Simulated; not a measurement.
# PdCs2Sb6, a composed functional: a self-consistent calculation at fixed positions

Program: an electronic-structure code (development build), plane waves with its own PAW datasets. The cell is a known structure type with other elements put in, at an estimated volume. It was generated, and needn't be a real material.

## Input

Lengths are in Å, energies in eV and positions fractional. Keys for the starting density, mixing and convergence are left out.

```yaml
crystal:
  lattice:
    - [0.0, 5.0867, 5.0867]
    - [5.0867, 0.0, 5.0867]
    - [5.0867, 5.0867, 0.0]
  atoms:
    - { symbol: Pd, position: [0.0, 0.0, 0.0] }
    - { symbol: Cs, position: [0.25, 0.25, 0.25] }
    - { symbol: Cs, position: [0.75, 0.75, 0.75] }
    - { symbol: Sb, position: [0.76, 0.24, 0.24] }
    - { symbol: Sb, position: [0.24, 0.76, 0.24] }
    - { symbol: Sb, position: [0.24, 0.76, 0.76] }
    - { symbol: Sb, position: [0.76, 0.24, 0.76] }
    - { symbol: Sb, position: [0.24, 0.24, 0.76] }
    - { symbol: Sb, position: [0.76, 0.76, 0.24] }
kpoints:
  mp_grid: { grid: [2, 2, 2], shift: [0, 0, 0] }
magnetization:
  spin_polarized: false
scf:
  occupations: { method: fermi_dirac }
hamiltonian:
  pseudopotentials: { kind: paw }
  xc: { exchange: pbesol, correlation: pbesol, exx: { coeff: 0.082 } }
basis:
  ecutwfc: 420
```

## Result

The hybrid ran on the mesh above. Its free energy and density were then corrected to a 3×3×3 mesh, by adding the change that a PBEsol run showed between the two meshes.

- Free energy: -56598.7029 eV per cell, -6288.7448 eV per atom (its zero depends on the PAW datasets)
- Valence electrons: 126
- k-points at the start of the run: 3
- Spin: not polarised

Electrons near each atom are the smooth valence density's integral over a sphere (radii in Å: Pd 1.40, Cs 1.40, Sb 1.40). The spheres may overlap, only waves up to 11 Å⁻¹ are summed, and the values aren't ionic charges.

| Atom | Electrons |
|---|---|
| Pd 1 | 18.20 |
| Cs 2 | 6.75 |
| Cs 3 | 6.75 |
| Sb 4 | 13.06 |
| Sb 5 | 13.06 |
| Sb 6 | 13.06 |
| Sb 7 | 13.06 |
| Sb 8 | 13.06 |
| Sb 9 | 13.06 |

Long-wave Fourier components of the smooth valence density, as its integral over the cell times exp(-iG·r), in electrons:

| h k l | d, Å | Re | Im |
|---|---|---|---|
| 0 0 1 | 5.874 | 20.7 | 0.00 |
| 0 1 0 | 5.874 | 20.7 | 0.00 |
| 1 0 0 | 5.874 | 20.7 | 0.00 |
| 1 1 1 | 5.874 | 20.7 | 0.00 |
| 0 1 1 | 5.087 | 27.8 | 0.00 |
| 1 0 1 | 5.087 | 27.8 | 0.00 |
| 1 1 0 | 5.087 | 27.8 | 0.00 |
| 0 1 -1 | 3.597 | 1.32 | 0.00 |
| 1 0 -1 | 3.597 | 1.32 | 0.00 |
| 1 1 2 | 3.597 | 1.32 | 0.00 |
| 1 -1 0 | 3.597 | 1.32 | 0.00 |
| 1 2 1 | 3.597 | 1.32 | 0.00 |
| 2 1 1 | 3.597 | 1.32 | 0.00 |
| 0 1 2 | 3.067 | 10.8 | 0.00 |

This state isn't known to be the ground state.
